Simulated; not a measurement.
# AuAgCs2Cl6, HSE06: a self-consistent calculation at fixed positions

Program: an electronic-structure code (development build), plane waves with its own PAW datasets. The cell is strained, with displaced atoms. It was generated, and needn't be a real material.

## Input

Lengths are in Å, energies in eV and positions fractional. Keys for the starting density, mixing and convergence are left out.

```yaml
crystal:
  lattice:
    - [0.150229, 7.484487, 0.049051]
    - [7.159277, 0.150229, 0.017814]
    - [3.641465, 3.780769, -5.378798]
  atoms:
    - { symbol: Au, position: [0.010085, 0.019724, 0.964495] }
    - { symbol: Ag, position: [0.517395, 0.492016, 0.991279] }
    - { symbol: Cs, position: [0.752102, 0.250874, 0.48267] }
    - { symbol: Cs, position: [0.259124, 0.739885, 0.494973] }
    - { symbol: Cl, position: [0.32677, 0.289204, 0.430259] }
    - { symbol: Cl, position: [0.706763, 0.712736, 0.537904] }
    - { symbol: Cl, position: [0.203659, 0.218039, 0.994612] }
    - { symbol: Cl, position: [0.246272, 0.777796, 0.986226] }
    - { symbol: Cl, position: [0.774775, 0.793419, 0.028027] }
    - { symbol: Cl, position: [0.758892, 0.225649, 0.007582] }
kpoints:
  mp_grid: { grid: [2, 2, 2], shift: [0, 0, 0] }
magnetization:
  spin_polarized: false
scf:
  occupations: { method: fermi_dirac }
hamiltonian:
  pseudopotentials: { kind: paw }
  xc: hse06
basis:
  ecutwfc: 420
```

## Result

The hybrid ran on the mesh above. Its free energy and density were then corrected to a 3×3×4 mesh, by adding the change that a PBE run showed between the two meshes.

- Free energy: -38588.7934 eV per cell, -3858.8793 eV per atom (its zero depends on the PAW datasets)
- Valence electrons: 98
- k-points at the start of the run: 8
- Spin: not polarised

Electrons near each atom are the smooth valence density's integral over a sphere (radii in Å: Au 1.40, Ag 1.40, Cs 1.40, Cl 1.28). The spheres may overlap, only waves up to 11 Å⁻¹ are summed, and the values aren't ionic charges.

| Atom | Electrons |
|---|---|
| Au 1 | 18.13 |
| Ag 2 | 18.00 |
| Cs 3 | 6.69 |
| Cs 4 | 6.69 |
| Cl 5 | 6.26 |
| Cl 6 | 6.23 |
| Cl 7 | 6.33 |
| Cl 8 | 6.20 |
| Cl 9 | 6.41 |
| Cl 10 | 6.26 |

Long-wave Fourier components of the smooth valence density, as the integral over the cell of the density times exp(-iG·r), in electrons:

| h k l | d, Å | Re | Im |
|---|---|---|---|
| 1 0 0 | 6.191 | -1.93 | 1.46 |
| 1 0 1 | 6.116 | 5.85 | 3.48 |
| 0 1 0 | 5.981 | 0.89 | -2.95 |
| 0 1 1 | 5.956 | 3.48 | -0.69 |
| 0 0 1 | 5.412 | 31.6 | 1.91 |
| 1 1 1 | 5.279 | 32.9 | -0.12 |
| 1 -1 0 | 5.067 | 31.1 | -0.77 |
| 1 1 0 | 3.803 | 30.0 | -3.13 |
| 1 1 2 | 3.755 | 28.8 | 5.43 |
| 2 0 1 | 3.740 | 28.0 | -2.36 |
| 1 -1 -1 | 3.709 | 27.7 | -3.03 |
| 1 -1 1 | 3.688 | 26.9 | 2.50 |
| 0 2 1 | 3.577 | 28.2 | 4.70 |
| 1 0 -1 | 3.266 | 4.48 | -2.20 |

This state isn't known to be the ground state.
